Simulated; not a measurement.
# O2GaLi, PBE: a self-consistent calculation at fixed positions

Program: an electronic-structure code (development build), plane waves with its own PAW datasets. The cell is strained, with displaced atoms. It was generated, and needn't be a real material.

## Input

Lengths are in Å, energies in eV and positions fractional. Keys for the starting density, mixing and convergence are left out.

```yaml
crystal:
  lattice:
    - [3.034544, 0.024663, -0.018572]
    - [-1.495913, 2.577147, 0.017099]
    - [-1.540914, 0.86577, 4.91363]
  atoms:
    - { symbol: O, position: [0.229053, 0.77332, 0.710288] }
    - { symbol: O, position: [0.752454, 0.311251, 0.190514] }
    - { symbol: Ga, position: [0.491222, 0.537077, 0.5011] }
    - { symbol: Li, position: [0.976373, 0.066629, 0.028689] }
kpoints:
  mp_grid: { grid: [7, 7, 4], shift: [0.5, 0.5, 0.0] }
magnetization:
  spin_polarized: false
scf:
  occupations: { method: fermi_dirac }
  lower_state_search: "off"
hamiltonian:
  pseudopotentials: { kind: paw }
  xc: pbe
basis:
  ecutwfc: 420
```

## Result

- Free energy: -5124.4495 eV per cell, -1281.1124 eV per atom (its zero depends on the PAW datasets)
- Energy extrapolated to zero smearing: -5124.4495 eV per cell
- Valence electrons: 28
- k-points at the start of the run: 99
- Spin: not polarised

Electrons near each atom are the smooth valence density's integral over a sphere (radii in Å: O 0.95, Ga 1.40, Li 1.40). The spheres may overlap, only waves up to 11 Å⁻¹ are summed, and the values aren't ionic charges.

| Atom | Electrons |
|---|---|
| O 1 | 5.68 |
| O 2 | 5.62 |
| Ga 3 | 12.25 |
| Li 4 | 4.03 |

Long-wave Fourier components of the smooth valence density, as the integral over the cell of the density times exp(-iG·r), in electrons:

| h k l | d, Å | Re | Im |
|---|---|---|---|
| 0 0 1 | 4.901 | -7.89 | -0.24 |
| 1 0 0 | 2.592 | -5.95 | -0.16 |
| 1 -1 -1 | 2.566 | -6.76 | -1.21 |
| 0 1 0 | 2.547 | -7.32 | 1.44 |
| 1 0 -1 | 2.488 | 2.20 | 3.02 |
| 0 0 2 | 2.451 | 3.45 | -5.19 |
| 0 1 1 | 2.447 | 1.53 | -3.23 |
| 1 -1 0 | 2.440 | 1.85 | 0.76 |
| 1 -1 -2 | 2.136 | 14.2 | 1.50 |
| 1 0 1 | 2.135 | 15.0 | 2.67 |
| 0 1 -1 | 2.111 | 13.9 | -5.45 |
| 1 0 -2 | 1.971 | -6.57 | 0.88 |
| 0 1 2 | 1.949 | -5.61 | 0.62 |
| 1 -1 1 | 1.934 | -5.66 | -1.69 |

This state isn't known to be the ground state.
